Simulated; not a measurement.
# Gd2BaNiO5, r2SCAN: a self-consistent calculation at fixed positions

Program: an electronic-structure code (development build), plane waves with its own PAW datasets. The cell is a known structure type with other elements put in, at an estimated volume. It was generated, and needn't be a real material.

## Input

Lengths are in Å, energies in eV and positions fractional. Keys for the starting density, mixing and convergence are left out.

```yaml
crystal:
  lattice:
    - [0.0, 5.81222971, 0.0]
    - [3.79277709, 0.0, 0.0]
    - [1.89638855, 2.90611486, -5.71892329]
  atoms:
    - { symbol: Gd, position: [0.7022, 0.2022, 0.5956] }
    - { symbol: Gd, position: [0.2978, 0.7978, 0.4044] }
    - { symbol: Ba, position: [0.0, 0.0, 0.0] }
    - { symbol: Ni, position: [0.5, 0.5, 0.0] }
    - { symbol: O, position: [0.1103, 0.3504, 0.2992] }
    - { symbol: O, position: [0.5905, 0.3504, 0.2992] }
    - { symbol: O, position: [0.8897, 0.6496, 0.7008] }
    - { symbol: O, position: [0.4095, 0.6496, 0.7008] }
    - { symbol: O, position: [0.5, 0.0, 0.0] }
kpoints:
  mp_grid: { grid: [4, 5, 3], shift: [0.0, 0.0, 0.0] }
magnetization:
  spin_polarized: false
scf:
  occupations: { method: fermi_dirac }
  lower_state_search: standard
hamiltonian:
  pseudopotentials: { kind: paw }
  xc: r2scan
basis:
  ecutwfc: 500
```

## Result

- Free energy: -33340.6592 eV per cell, -3704.5177 eV per atom (its zero depends on the PAW datasets)
- Energy extrapolated to zero smearing: -33340.4284 eV per cell
- Valence electrons: 94
- k-points at the start of the run: 31
- Spin: not polarised

Electrons near each atom are the smooth valence density's integral over a sphere (radii in Å: Gd 1.40, Ba 1.40, Ni 1.38, O 0.95). The spheres may overlap, only waves up to 11 Å⁻¹ are summed, and the values aren't ionic charges.

| Atom | Electrons |
|---|---|
| Gd 1 | 15.94 |
| Gd 2 | 15.94 |
| Ba 3 | 7.34 |
| Ni 4 | 17.92 |
| O 5 | 5.68 |
| O 6 | 5.68 |
| O 7 | 5.68 |
| O 8 | 5.68 |
| O 9 | 5.79 |

Long-wave Fourier components of the smooth valence density, as its integral over the cell times exp(-iG·r), in electrons:

| h k l | d, Å | Re | Im |
|---|---|---|---|
| 0 0 1 | 5.719 | -2.54 | 0.00 |
| 1 0 0 | 5.182 | -24.4 | 0.00 |
| 1 0 1 | 5.182 | -24.4 | 0.00 |
| 0 1 0 | 3.600 | -9.77 | 0.00 |
| 0 1 1 | 3.600 | -9.77 | 0.00 |
| 1 0 2 | 3.188 | 3.73 | 0.00 |
| 1 0 -1 | 3.188 | 3.72 | 0.00 |
| 1 1 1 | 3.176 | -8.06 | 0.00 |
| 1 -1 0 | 3.176 | -8.06 | 0.00 |
| 2 0 1 | 2.906 | 23.6 | 0.00 |
| 0 0 2 | 2.860 | 13.6 | 0.00 |
| 1 1 2 | 2.777 | 27.6 | 0.00 |
| 1 1 0 | 2.777 | 27.6 | 0.00 |
| 1 -1 1 | 2.777 | 27.6 | 0.00 |

A later search on this cell and these settings reached a state 1.2 meV per atom lower, so the state above isn't the ground state.
